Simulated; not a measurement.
# Ag2Pb2Ca, r2SCAN: a self-consistent calculation at fixed positions

Program: an electronic-structure code (development build), plane waves with its own PAW datasets. The cell is a known structure type with other elements put in, at an estimated volume. It was generated, and needn't be a real material.

## Input

Lengths are in Å, energies in eV and positions fractional. Keys for the starting density, mixing and convergence are left out.

```yaml
crystal:
  lattice:
    - [0.0, 4.698868, 0.0]
    - [4.698868, 0.0, 0.0]
    - [2.349434, 2.349434, -5.930557]
  atoms:
    - { symbol: Ag, position: [0.75, 0.25, 0.5] }
    - { symbol: Ag, position: [0.25, 0.75, 0.5] }
    - { symbol: Pb, position: [0.389, 0.389, 0.222] }
    - { symbol: Pb, position: [0.611, 0.611, 0.778] }
    - { symbol: Ca, position: [0.0, 0.0, 0.0] }
kpoints:
  mp_grid: { grid: [4, 4, 3], shift: [0.5, 0.5, 0.0] }
magnetization:
  spin_polarized: false
scf:
  occupations: { method: methfessel_paxton, width: 0.2433 }
  lower_state_search: "off"
hamiltonian:
  pseudopotentials: { kind: paw }
  xc: r2scan
basis:
  ecutwfc: 500
```

## Result

- Free energy: -40871.8060 eV per cell, -8174.3612 eV per atom (its zero depends on the PAW datasets)
- Energy extrapolated to zero smearing: -40871.8050 eV per cell
- Valence electrons: 76
- k-points at the start of the run: 16
- Spin: not polarised

Electrons near each atom are the smooth valence density's integral over a sphere (radii in Å: Ag 1.40, Pb 1.40, Ca 1.40). The spheres may overlap, only waves up to 11 Å⁻¹ are summed, and the values aren't ionic charges.

| Atom | Electrons |
|---|---|
| Ag 1 | 18.05 |
| Ag 2 | 18.05 |
| Pb 3 | 12.23 |
| Pb 4 | 12.23 |
| Ca 5 | 8.27 |

Long-wave Fourier components of the smooth valence density, as its integral over the cell times exp(-iG·r), in electrons:

| h k l | d, Å | Re | Im |
|---|---|---|---|
| 0 0 1 | 5.931 | -21.7 | 0.00 |
| 0 1 0 | 4.369 | -8.50 | 0.00 |
| 0 1 1 | 4.369 | -8.49 | 0.00 |
| 1 0 0 | 4.369 | -8.50 | 0.00 |
| 1 0 1 | 4.369 | -8.49 | 0.00 |
| 1 1 1 | 3.323 | -4.61 | 0.00 |
| 1 -1 0 | 3.323 | -4.61 | 0.00 |
| 0 1 2 | 3.025 | 13.1 | 0.00 |
| 0 1 -1 | 3.025 | 13.1 | 0.00 |
| 1 0 2 | 3.025 | 13.1 | 0.00 |
| 1 0 -1 | 3.025 | 13.1 | 0.00 |
| 0 0 2 | 2.965 | 16.6 | 0.00 |
| 1 1 0 | 2.899 | 32.5 | 0.00 |
| 1 1 2 | 2.899 | 32.5 | 0.00 |

This state isn't known to be the ground state.
